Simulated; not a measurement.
# B4Ag2Ru2, PBE: a self-consistent calculation at fixed positions

Program: an electronic-structure code (development build), plane waves with its own PAW datasets. The cell is a known structure type with other elements put in, at an estimated volume. It was generated, and needn't be a real material.

## Input

Lengths are in Å, energies in eV and positions fractional. Keys for the starting density, mixing and convergence are left out.

```yaml
crystal:
  lattice:
    - [2.900695, 0.0, 0.0]
    - [-1.450348, 2.512079, 0.0]
    - [0.0, 0.0, 11.839002]
  atoms:
    - { symbol: B, position: [0.3333, 0.6667, 0.0804] }
    - { symbol: B, position: [0.6666, 0.3333, 0.5804] }
    - { symbol: B, position: [0.3333, 0.6667, 0.4196] }
    - { symbol: B, position: [0.6667, 0.3334, 0.9196] }
    - { symbol: Ag, position: [0.3333, 0.6667, 0.25] }
    - { symbol: Ag, position: [0.6666, 0.3333, 0.75] }
    - { symbol: Ru, position: [0.0, 0.0, 0.0] }
    - { symbol: Ru, position: [0.0, 0.0, 0.5] }
kpoints:
  mp_grid: { grid: [7, 7, 2], shift: [0.0, 0.0, 0.5] }
magnetization:
  spin_polarized: false
scf:
  occupations: { method: gaussian, width: 0.068 }
  lower_state_search: "off"
hamiltonian:
  pseudopotentials: { kind: paw }
  xc: pbe
basis:
  ecutwfc: 420
```

## Result

- Free energy: -27550.9389 eV per cell, -3443.8674 eV per atom (its zero depends on the PAW datasets)
- Energy extrapolated to zero smearing: -27550.9303 eV per cell
- Valence electrons: 82
- k-points at the start of the run: 49
- Spin: not polarised

Electrons near each atom are the smooth valence density's integral over a sphere (radii in Å: B 1.15, Ag 1.40, Ru 1.40). The spheres may overlap, only waves up to 11 Å⁻¹ are summed, and the values aren't ionic charges.

| Atom | Electrons |
|---|---|
| B 1 | 3.68 |
| B 2 | 3.68 |
| B 3 | 3.68 |
| B 4 | 3.68 |
| Ag 5 | 18.42 |
| Ag 6 | 18.42 |
| Ru 7 | 16.71 |
| Ru 8 | 16.71 |

Long-wave Fourier components of the smooth valence density, as its integral over the cell times exp(-iG·r), in electrons:

| h k l | d, Å | Re | Im |
|---|---|---|---|
| 0 0 2 | 5.920 | -0.80 | 0.00 |
| 0 0 4 | 2.960 | 41.5 | 0.00 |
| 0 1 0 | 2.512 | 3.33 | 0.00 |
| 1 -1 0 | 2.512 | 3.33 | 0.00 |
| 1 0 0 | 2.512 | 3.33 | 0.00 |
| 0 1 1 | 2.457 | 19.9 | 0.00 |
| 0 1 -1 | 2.457 | -19.9 | 0.00 |
| 1 -1 1 | 2.457 | 19.9 | 0.01 |
| 1 -1 -1 | 2.457 | -19.9 | -0.01 |
| 1 0 1 | 2.457 | -19.9 | -0.01 |
| 1 0 -1 | 2.457 | 19.9 | 0.01 |
| 0 1 2 | 2.312 | 23.5 | 0.00 |
| 0 1 -2 | 2.312 | 23.5 | 0.00 |
| 1 -1 2 | 2.312 | 23.5 | 0.00 |

This state isn't known to be the ground state.
